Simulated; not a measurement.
# ZnLa, r2SCAN0: a self-consistent calculation at fixed positions

Program: an electronic-structure code (development build), plane waves with its own PAW datasets. The cell matches entry 1538183 of the Crystallography Open Database, at 0.963 times its volume per atom.

## Input

Lengths are in Å, energies in eV and positions fractional. Keys for the starting density, mixing and convergence are left out.

```yaml
crystal:
  lattice:
    - [3.712199, 0.0, 0.0]
    - [0.0, 3.712199, 0.0]
    - [0.0, 0.0, 3.712199]
  atoms:
    - { symbol: Zn, position: [0.0, 0.0, 0.0] }
    - { symbol: La, position: [0.5, 0.5, 0.5] }
kpoints:
  mp_grid: { grid: [3, 3, 3], shift: [0, 0, 0] }
magnetization:
  spin_polarized: false
scf:
  occupations: { method: fermi_dirac, width: 0.0149 }
hamiltonian:
  pseudopotentials: { kind: paw }
  xc: r2scan0
basis:
  ecutwfc: 500
```

## Result

The hybrid ran on the mesh above. Its free energy and density were then corrected to a 5×5×5 mesh, by adding the change that an r2SCAN run showed between the two meshes.

- Free energy: -9589.4045 eV per cell, -4794.7022 eV per atom (its zero depends on the PAW datasets)
- Valence electrons: 23
- k-points at the start of the run: 4
- Spin: not polarised

Electrons near each atom are the smooth valence density's integral over a sphere (radii in Å: Zn 1.40, La 1.40). The spheres may overlap, only waves up to 11 Å⁻¹ are summed, and the values aren't ionic charges.

| Atom | Electrons |
|---|---|
| Zn 1 | 11.27 |
| La 2 | 8.23 |

Long-wave Fourier components of the smooth valence density, as its integral over the cell times exp(-iG·r), in electrons:

| h k l | d, Å | Re | Im |
|---|---|---|---|
| 0 0 1 | 3.712 | 4.05 | 0.00 |
| 0 1 0 | 3.712 | 4.05 | 0.00 |
| 1 0 0 | 3.712 | 4.05 | 0.00 |
| 0 1 1 | 2.625 | 10.8 | 0.00 |
| 0 1 -1 | 2.625 | 10.8 | 0.00 |
| 1 0 1 | 2.625 | 10.8 | 0.00 |
| 1 0 -1 | 2.625 | 10.8 | 0.00 |
| 1 1 0 | 2.625 | 10.8 | 0.00 |
| 1 -1 0 | 2.625 | 10.8 | 0.00 |
| 1 1 1 | 2.143 | 4.84 | 0.00 |
| 1 1 -1 | 2.143 | 4.84 | 0.00 |
| 1 -1 1 | 2.143 | 4.84 | 0.00 |
| 1 -1 -1 | 2.143 | 4.84 | 0.00 |
| 0 0 2 | 1.856 | 7.02 | 0.00 |

A later search on this cell and these settings reached a state 12 meV per atom lower, so the state above isn't the ground state.
